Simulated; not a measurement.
# PdC2O2, B3LYP5: a self-consistent calculation at fixed positions

Program: an electronic-structure code (development build), plane waves with its own PAW datasets. The system is an isolated atom, molecule or cluster in a periodic box.

## Input

Lengths are in Å, energies in eV and positions fractional. Keys for the starting density, mixing and convergence are left out.

```yaml
crystal:
  lattice:
    - [13.59408, 0.0, 0.0]
    - [0.0, 13.59408, 0.0]
    - [0.0, 0.0, 13.59408]
  atoms:
    - { symbol: Pd, position: [0.5, 0.5, 0.5], spin: 1 }
    - { symbol: C, position: [0.5, 0.5, 0.646257586] }
    - { symbol: O, position: [0.5, 0.5, 0.730853235] }
    - { symbol: C, position: [0.5, 0.5, 0.353742414] }
    - { symbol: O, position: [0.5, 0.5, 0.269146765] }
kpoints:
  mp_grid: { grid: [1, 1, 1], shift: [0, 0, 0] }
magnetization:
  spin_polarized: true
scf:
  occupations: { method: fermi_dirac }
hamiltonian:
  pseudopotentials: { kind: paw }
  xc: b3lyp5
basis:
  ecutwfc: 420
```

## Result

- Free energy: -8618.1381 eV per cell, -1723.6276 eV per atom (its zero depends on the PAW datasets)
- Valence electrons: 38
- k-points at the start of the run: 1
- Spin: collinear, with every site's spin moment under 0.01 μB

Electrons near each atom are the smooth valence density's integral over a sphere (radii in Å: Pd 1.40, C 1.06, O 0.95). The spheres may overlap, only waves up to 11 Å⁻¹ are summed, and the values aren't ionic charges.

| Atom | Electrons |
|---|---|
| Pd 1 | 17.46 |
| C 2 | 4.78 |
| O 3 | 5.97 |
| C 4 | 4.78 |
| O 5 | 5.97 |

Long-wave Fourier components of the smooth valence density, as its integral over the cell times exp(-iG·r), in electrons:

| h k l | d, Å | Re | Im |
|---|---|---|---|
| 0 0 1 | 13.594 | -23.7 | 0.00 |
| 0 1 0 | 13.594 | -37.1 | 0.00 |
| 1 0 0 | 13.594 | -37.1 | 0.00 |
| 0 1 1 | 9.613 | 23.1 | 0.00 |
| 0 1 -1 | 9.613 | 23.1 | 0.00 |
| 1 0 1 | 9.613 | 23.1 | 0.00 |
| 1 0 -1 | 9.613 | 23.1 | 0.00 |
| 1 1 0 | 9.613 | 36.2 | 0.00 |
| 1 -1 0 | 9.613 | 36.2 | 0.00 |
| 1 1 1 | 7.848 | -22.5 | 0.00 |
| 1 1 -1 | 7.848 | -22.5 | 0.00 |
| 1 -1 1 | 7.848 | -22.5 | 0.00 |
| 1 -1 -1 | 7.848 | -22.5 | 0.00 |
| 0 0 2 | 6.797 | 3.82 | 0.00 |

This state isn't known to be the ground state.
